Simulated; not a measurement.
# LuB2Co3, r2SCAN: a self-consistent calculation at fixed positions

Program: an electronic-structure code (development build), plane waves with its own PAW datasets. The cell is strained, with displaced atoms. It was generated, and needn't be a real material.

## Input

Lengths are in Å, energies in eV and positions fractional. Keys for the starting density, mixing and convergence are left out.

```yaml
crystal:
  lattice:
    - [4.964282, -0.005486, 0.056562]
    - [-2.486892, 4.294805, -0.017687]
    - [0.034617, 0.007487, 3.173846]
  atoms:
    - { symbol: Lu, position: [0.001832, 0.996763, 0.98852] }
    - { symbol: B, position: [0.345152, 0.671286, 0.986509] }
    - { symbol: B, position: [0.663944, 0.336054, 0.00154] }
    - { symbol: Co, position: [0.490139, 0.999923, 0.507029] }
    - { symbol: Co, position: [0.511914, 0.507506, 0.504587] }
    - { symbol: Co, position: [0.995828, 0.495395, 0.500613] }
kpoints:
  mp_grid: { grid: [4, 4, 6], shift: [0.0, 0.5, 0.5] }
magnetization:
  spin_polarized: false
scf:
  occupations: { method: fermi_dirac, width: 0.0265 }
  lower_state_search: "off"
hamiltonian:
  pseudopotentials: { kind: paw }
  xc: r2scan
basis:
  ecutwfc: 500
```

## Result

- Free energy: -30453.6118 eV per cell, -5075.6020 eV per atom (its zero depends on the PAW datasets)
- Energy extrapolated to zero smearing: -30453.6035 eV per cell
- Valence electrons: 82
- k-points at the start of the run: 48
- Spin: not polarised

Electrons near each atom are the smooth valence density's integral over a sphere (radii in Å: Lu 1.40, B 1.15, Co 1.39). The spheres may overlap, only waves up to 11 Å⁻¹ are summed, and the values aren't ionic charges.

| Atom | Electrons |
|---|---|
| Lu 1 | 22.93 |
| B 2 | 2.85 |
| B 3 | 2.87 |
| Co 4 | 17.27 |
| Co 5 | 17.31 |
| Co 6 | 17.22 |

Long-wave Fourier components of the smooth valence density, as its integral over the cell times exp(-iG·r), in electrons:

| h k l | d, Å | Re | Im |
|---|---|---|---|
| 1 -1 0 | 4.301 | 3.91 | -1.91 |
| 1 0 0 | 4.293 | 3.64 | 0.40 |
| 0 1 0 | 4.292 | 3.80 | 0.74 |
| 0 0 1 | 3.173 | -18.3 | 2.42 |
| 1 0 1 | 2.579 | 26.1 | -0.33 |
| 1 -1 1 | 2.574 | 26.1 | 1.37 |
| 0 1 1 | 2.558 | 25.8 | 1.33 |
| 0 1 -1 | 2.546 | 26.0 | -1.09 |
| 1 -1 -1 | 2.533 | 25.9 | -0.34 |
| 1 0 -1 | 2.526 | 25.5 | -0.85 |
| 2 -1 0 | 2.482 | 5.57 | 1.55 |
| 1 -2 0 | 2.481 | 5.63 | -2.02 |
| 1 1 0 | 2.477 | 5.57 | -2.67 |
| 2 -2 0 | 2.151 | 43.0 | -0.22 |

This state isn't known to be the ground state.
